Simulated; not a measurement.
# Eu4Pd4Ge4, r2SCAN +U: a self-consistent calculation at fixed positions

Program: an electronic-structure code (development build), plane waves with its own PAW datasets. The cell is strained, with displaced atoms. It was generated, and needn't be a real material.

## Input

Lengths are in Å, energies in eV and positions fractional. Keys for the starting density, mixing and convergence are left out.

```yaml
crystal:
  lattice:
    - [6.265783, -0.038854, -0.213123]
    - [-0.038571, 6.079159, -0.258887]
    - [-2.746779, -0.28051, 7.335907]
  atoms:
    - { symbol: Eu, position: [0.317266, 0.152645, 0.092084] }
    - { symbol: Eu, position: [0.222192, 0.615129, 0.403315] }
    - { symbol: Eu, position: [0.689755, 0.87702, 0.893112] }
    - { symbol: Eu, position: [0.822324, 0.372246, 0.620611] }
    - { symbol: Pd, position: [0.939817, 0.097131, 0.300937] }
    - { symbol: Pd, position: [0.570266, 0.63104, 0.182742] }
    - { symbol: Pd, position: [0.087341, 0.924369, 0.685025] }
    - { symbol: Pd, position: [0.44456, 0.352241, 0.823546] }
    - { symbol: Ge, position: [0.298918, 0.128337, 0.567818] }
    - { symbol: Ge, position: [0.171758, 0.630908, 0.928205] }
    - { symbol: Ge, position: [0.697322, 0.868261, 0.439566] }
    - { symbol: Ge, position: [0.839758, 0.398652, 0.060744] }
kpoints:
  mp_grid: { grid: [3, 3, 3], shift: [0.0, 0.5, 0.5] }
magnetization:
  spin_polarized: false
scf:
  occupations: { method: cold, width: 0.0812 }
hamiltonian:
  pseudopotentials: { kind: paw }
  xc: r2scan
  hubbard:
    projectors: all-electron-ortho-atomic
    sites: [{ species: Eu, l: f, u: 5.06, j: 0.43 }]
basis:
  ecutwfc: 500
```

## Result

- Free energy: -80253.0677 eV per cell, -6687.7556 eV per atom (its zero depends on the PAW datasets)
- Energy extrapolated to zero smearing: -80253.0649 eV per cell
- Valence electrons: 196
- k-points at the start of the run: 14
- Spin: not polarised

Electrons near each atom are the smooth valence density's integral over a sphere (radii in Å: Eu 1.40, Pd 1.40, Ge 1.40). The spheres may overlap, only waves up to 11 Å⁻¹ are summed, and the values aren't ionic charges.

| Atom | Electrons |
|---|---|
| Eu 1 | 14.51 |
| Eu 2 | 14.53 |
| Eu 3 | 14.51 |
| Eu 4 | 14.51 |
| Pd 5 | 17.35 |
| Pd 6 | 17.48 |
| Pd 7 | 17.49 |
| Pd 8 | 17.57 |
| Ge 9 | 13.47 |
| Ge 10 | 12.99 |
| Ge 11 | 13.18 |
| Ge 12 | 13.02 |

Eigenvalues of the Hubbard occupation matrices (for one spin):

- Eu 1 4f: 0.01 0.01 0.02 0.03 1.00 1.00 1.00
- Eu 2 4f: 0.01 0.01 0.02 0.03 1.00 1.00 1.00
- Eu 3 4f: 0.01 0.01 0.02 0.03 1.00 1.00 1.00
- Eu 4 4f: 0.01 0.01 0.02 0.04 1.00 1.00 1.00

Long-wave Fourier components of the smooth valence density, as its integral over the cell times exp(-iG·r), in electrons:

| h k l | d, Å | Re | Im |
|---|---|---|---|
| 0 0 1 | 7.219 | 3.37 | 3.45 |
| 0 1 0 | 6.063 | 3.26 | -3.56 |
| 1 0 0 | 5.789 | 1.46 | -2.57 |
| 1 0 -1 | 5.711 | -29.8 | 2.30 |
| 0 1 -1 | 4.847 | -27.2 | -5.39 |
| 0 1 1 | 4.462 | -13.9 | 1.34 |
| 1 -1 0 | 4.279 | 19.8 | 0.62 |
| 1 1 -1 | 4.209 | 12.5 | 3.78 |
| 1 -1 -1 | 4.107 | -33.1 | 0.58 |
| 1 1 0 | 4.101 | 8.00 | -3.75 |
| 1 0 1 | 3.852 | -4.47 | 3.40 |
| 1 0 -2 | 3.783 | -1.28 | 0.77 |
| 0 0 2 | 3.609 | 3.75 | -0.79 |
| 1 -1 1 | 3.365 | 29.4 | -9.41 |

This state isn't known to be the ground state.
